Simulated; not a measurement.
# Al2C2Ir, PBE: a self-consistent calculation at fixed positions

Program: an electronic-structure code (development build), plane waves with its own PAW datasets. The cell is a known structure type with other elements put in, then strained and with its atoms displaced. It was generated, and needn't be a real material.

## Input

Lengths are in Å, energies in eV and positions fractional. Keys for the starting density, mixing and convergence are left out.

```yaml
crystal:
  lattice:
    - [3.262374, -0.011826, 0.003148]
    - [-1.641428, 2.765109, 0.016102]
    - [0.005423, 0.035158, 5.565011]
  atoms:
    - { symbol: Al, position: [0.347798, 0.658074, 0.369659] }
    - { symbol: Al, position: [0.662361, 0.358037, 0.618546] }
    - { symbol: C, position: [0.289142, 0.635412, 0.748052] }
    - { symbol: C, position: [0.673087, 0.305887, 0.271412] }
    - { symbol: Ir, position: [0.997963, 0.010487, 0.00418] }
kpoints:
  mp_grid: { grid: [6, 6, 3], shift: [0.5, 0.0, 0.0] }
magnetization:
  spin_polarized: false
scf:
  occupations: { method: fermi_dirac }
  lower_state_search: "off"
hamiltonian:
  pseudopotentials: { kind: paw }
  xc: pbe
basis:
  ecutwfc: 420
```

## Result

- Free energy: -13507.3355 eV per cell, -2701.4671 eV per atom (its zero depends on the PAW datasets)
- Energy extrapolated to zero smearing: -13507.2919 eV per cell
- Valence electrons: 31
- k-points at the start of the run: 54
- Spin: not polarised

Electrons near each atom are the smooth valence density's integral over a sphere (radii in Å: Al 1.40, C 1.06, Ir 1.40). The spheres may overlap, only waves up to 11 Å⁻¹ are summed, and the values aren't ionic charges.

| Atom | Electrons |
|---|---|
| Al 1 | 3.69 |
| Al 2 | 3.61 |
| C 3 | 4.01 |
| C 4 | 4.13 |
| Ir 5 | 16.03 |

Long-wave Fourier components of the smooth valence density, as its integral over the cell times exp(-iG·r), in electrons:

| h k l | d, Å | Re | Im |
|---|---|---|---|
| 0 0 1 | 5.565 | 11.2 | -0.46 |
| 1 -1 0 | 2.817 | 6.19 | 0.92 |
| 1 0 0 | 2.799 | 7.23 | -0.04 |
| 0 0 2 | 2.782 | 4.90 | 0.09 |
| 0 1 0 | 2.759 | 6.43 | -1.04 |
| 1 -1 -1 | 2.518 | 11.3 | 0.83 |
| 1 0 1 | 2.509 | 11.8 | 0.13 |
| 1 -1 1 | 2.509 | 5.72 | 0.85 |
| 1 0 -1 | 2.493 | 5.05 | -0.39 |
| 0 1 1 | 2.485 | 5.31 | -1.15 |
| 0 1 -1 | 2.459 | 11.3 | 0.54 |
| 1 -1 -2 | 1.984 | 6.34 | 0.85 |
| 1 0 2 | 1.982 | 5.64 | -0.28 |
| 1 -1 2 | 1.975 | 7.65 | -0.19 |

This state isn't known to be the ground state.
